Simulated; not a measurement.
# Pu2B4, PBE: a self-consistent calculation at fixed positions

Program: an electronic-structure code (development build), plane waves with its own PAW datasets. The cell matches entry 2310089 of the Crystallography Open Database, at 1.040 times its volume per atom.

## Input

Lengths are in Å, energies in eV and positions fractional. Keys for the starting density, mixing and convergence are left out.

```yaml
crystal:
  lattice:
    - [3.22241186, 0.0, 0.0]
    - [-3.22241186, 5.58137948, 0.0]
    - [0.0, 0.0, 3.95201455]
  atoms:
    - { symbol: Pu, position: [0.0, 0.0, 0.0] }
    - { symbol: Pu, position: [0.0, 0.5, 0.0] }
    - { symbol: B, position: [0.3333, 0.33335, 0.5] }
    - { symbol: B, position: [0.3333, 0.83335, 0.5] }
    - { symbol: B, position: [0.6666, 0.16665, 0.5] }
    - { symbol: B, position: [0.6666, 0.66665, 0.5] }
kpoints:
  mp_grid: { grid: [6, 3, 5], shift: [0.0, 0.5, 0.0] }
magnetization:
  spin_polarized: true
scf:
  occupations: { method: fermi_dirac }
hamiltonian:
  pseudopotentials: { kind: paw }
  xc: pbe
basis:
  ecutwfc: 420
```

## Result

- Free energy: -30769.9473 eV per cell, -5128.3246 eV per atom (its zero depends on the PAW datasets)
- Energy extrapolated to zero smearing: -30769.8013 eV per cell
- Valence electrons: 44
- k-points at the start of the run: 46 (the crystal's symmetry wasn't imposed)
- Spin: collinear
- Total spin moment of the cell: about 0.0 μB

Electrons near each atom are the smooth valence density's integral over a sphere (radii in Å: Pu 1.40, B 1.15). The spheres may overlap, only waves up to 11 Å⁻¹ are summed, and the values aren't ionic charges. The spin moments are the program's own, from other spheres that don't overlap.

| Atom | Electrons | Spin moment, μB |
|---|---|---|
| Pu 1 | 13.50 | -4.11 |
| Pu 2 | 13.50 | 4.11 |
| B 3 | 3.07 | -0.02 |
| B 4 | 3.07 | 0.02 |
| B 5 | 3.07 | 0.02 |
| B 6 | 3.07 | -0.02 |

Long-wave Fourier components of the smooth valence density, as the integral over the cell of the density times exp(-iG·r), in electrons:

| h k l | d, Å | Re | Im |
|---|---|---|---|
| 0 0 1 | 3.952 | 12.3 | 0.00 |
| 1 0 0 | 2.791 | 10.8 | 0.00 |
| 1 -2 0 | 2.791 | 10.8 | 0.00 |
| 0 2 0 | 2.791 | 10.7 | 0.00 |
| 1 0 1 | 2.280 | 10.8 | 0.00 |
| 1 0 -1 | 2.280 | 10.8 | 0.00 |
| 1 -2 1 | 2.280 | 10.8 | 0.00 |
| 1 -2 -1 | 2.280 | 10.8 | 0.00 |
| 0 2 1 | 2.280 | 10.8 | 0.00 |
| 0 2 -1 | 2.280 | 10.8 | 0.00 |
| 0 0 2 | 1.976 | 8.43 | 0.00 |
| 1 0 2 | 1.613 | 2.98 | 0.00 |
| 1 0 -2 | 1.613 | 2.98 | 0.00 |
| 1 -2 2 | 1.613 | 2.98 | 0.00 |

This state isn't known to be the ground state. An open f shell has many self-consistent states, and a run often ends in a higher one.
